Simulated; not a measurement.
# F8FeW2Li2, PBE: a self-consistent calculation at fixed positions

Program: an electronic-structure code (development build), plane waves with its own PAW datasets. The cell is a known structure type with other elements put in, then strained and with its atoms displaced. It was generated, and needn't be a real material.

## Input

Lengths are in Å, energies in eV and positions fractional. Keys for the starting density, mixing and convergence are left out.

```yaml
crystal:
  lattice:
    - [5.222545, -0.112126, 0.036775]
    - [2.457153, 5.390511, -0.053325]
    - [-0.168986, 2.305662, 5.865347]
  atoms:
    - { symbol: F, position: [0.990355, 0.253709, 0.928275] }
    - { symbol: F, position: [0.926792, 0.778231, 0.076076] }
    - { symbol: Fe, position: [0.521591, 0.968743, 0.02207] }
    - { symbol: W, position: [0.800293, 0.513831, 0.678378] }
    - { symbol: W, position: [0.277839, 0.459308, 0.320265] }
    - { symbol: F, position: [0.543842, 0.288763, 0.677749] }
    - { symbol: F, position: [0.441949, 0.759317, 0.306645] }
    - { symbol: F, position: [0.960573, 0.709013, 0.570835] }
    - { symbol: F, position: [0.078071, 0.251285, 0.440758] }
    - { symbol: F, position: [0.457241, 0.760956, 0.820533] }
    - { symbol: F, position: [0.540652, 0.259661, 0.201156] }
    - { symbol: Li, position: [0.948699, 0.118603, 0.261704] }
    - { symbol: Li, position: [0.022097, 0.887296, 0.755528] }
kpoints:
  mp_grid: { grid: [4, 4, 3], shift: [0.0, 0.0, 0.0] }
magnetization:
  spin_polarized: false
scf:
  occupations: { method: fermi_dirac }
  lower_state_search: "off"
hamiltonian:
  pseudopotentials: { kind: paw }
  xc: pbe
basis:
  ecutwfc: 420
```

## Result

- Free energy: -32117.2587 eV per cell, -2470.5584 eV per atom (its zero depends on the PAW datasets)
- Energy extrapolated to zero smearing: -32116.9982 eV per cell
- Valence electrons: 106
- k-points at the start of the run: 26
- Spin: not polarised

Electrons near each atom are the smooth valence density's integral over a sphere (radii in Å: F 0.96, Fe 1.40, W 1.40, Li 1.40). The spheres may overlap, only waves up to 11 Å⁻¹ are summed, and the values aren't ionic charges.

| Atom | Electrons |
|---|---|
| F 1 | 6.87 |
| F 2 | 6.73 |
| Fe 3 | 15.53 |
| W 4 | 13.66 |
| W 5 | 12.90 |
| F 6 | 6.68 |
| F 7 | 6.69 |
| F 8 | 6.96 |
| F 9 | 6.79 |
| F 10 | 6.67 |
| F 11 | 6.84 |
| Li 12 | 3.32 |
| Li 13 | 2.99 |

Long-wave Fourier components of the smooth valence density, as its integral over the cell times exp(-iG·r), in electrons:

| h k l | d, Å | Re | Im |
|---|---|---|---|
| 0 0 1 | 5.896 | 3.74 | -2.27 |
| 0 1 0 | 5.092 | -5.96 | 0.78 |
| 0 1 1 | 4.778 | 19.7 | 1.07 |
| 1 0 0 | 4.726 | -8.51 | 2.95 |
| 1 1 0 | 4.565 | -13.9 | -0.92 |
| 1 0 -1 | 4.047 | 3.37 | -1.35 |
| 1 1 1 | 3.901 | 7.74 | -1.94 |
| 1 0 1 | 3.409 | -26.7 | 11.6 |
| 1 1 -1 | 3.375 | -21.4 | -1.91 |
| 0 1 -1 | 3.317 | 25.6 | 8.40 |
| 0 1 2 | 3.063 | 21.5 | 1.37 |
| 1 -1 -1 | 2.995 | -26.9 | 10.1 |
| 0 0 2 | 2.948 | -3.11 | -3.21 |
| 1 -1 0 | 2.902 | -7.33 | 3.30 |

This state isn't known to be the ground state.
